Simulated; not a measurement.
# USb, r2SCAN: a self-consistent calculation at fixed positions

Program: an electronic-structure code (development build), plane waves with its own PAW datasets. The cell is a known structure type with other elements put in, at an estimated volume. It was generated, and needn't be a real material.

## Input

Lengths are in Å, energies in eV and positions fractional. Keys for the starting density, mixing and convergence are left out.

```yaml
crystal:
  lattice:
    - [0.0, 3.202229, 3.202229]
    - [3.202229, 0.0, 3.202229]
    - [3.202229, 3.202229, 0.0]
  atoms:
    - { symbol: U, position: [0.0, 0.0, 0.0] }
    - { symbol: Sb, position: [0.5, 0.5, 0.5] }
kpoints:
  mp_grid: { grid: [5, 5, 5], shift: [0.0, 0.0, 0.0] }
magnetization:
  spin_polarized: false
scf:
  occupations: { method: fermi_dirac }
  lower_state_search: standard
hamiltonian:
  pseudopotentials: { kind: paw }
  xc: r2scan
basis:
  ecutwfc: 500
```

## Result

- Free energy: -20598.1345 eV per cell, -10299.0673 eV per atom (its zero depends on the PAW datasets)
- Energy extrapolated to zero smearing: -20597.9835 eV per cell
- Valence electrons: 29
- k-points at the start of the run: 63 (the crystal's symmetry wasn't imposed)
- Spin: not polarised

Electrons near each atom are the smooth valence density's integral over a sphere (radii in Å: U 1.40, Sb 1.40). The spheres may overlap, only waves up to 11 Å⁻¹ are summed, and the values aren't ionic charges.

| Atom | Electrons |
|---|---|
| U 1 | 10.73 |
| Sb 2 | 13.29 |

Long-wave Fourier components of the smooth valence density, as the integral over the cell of the density times exp(-iG·r), in electrons:

| h k l | d, Å | Re | Im |
|---|---|---|---|
| 0 0 1 | 3.698 | -3.19 | 0.00 |
| 0 1 0 | 3.698 | -3.18 | 0.00 |
| 1 0 0 | 3.698 | -3.19 | 0.00 |
| 1 1 1 | 3.698 | -3.19 | 0.00 |
| 0 1 1 | 3.202 | 15.4 | 0.00 |
| 1 0 1 | 3.202 | 15.4 | 0.00 |
| 1 1 0 | 3.202 | 15.4 | 0.00 |
| 0 1 -1 | 2.264 | 9.82 | 0.00 |
| 1 0 -1 | 2.264 | 9.84 | 0.00 |
| 1 1 2 | 2.264 | 9.84 | 0.00 |
| 1 2 1 | 2.264 | 9.82 | 0.00 |
| 1 -1 0 | 2.264 | 9.82 | 0.00 |
| 2 1 1 | 2.264 | 9.84 | 0.00 |
| 0 1 2 | 1.931 | -3.62 | 0.00 |

This state isn't known to be the ground state.
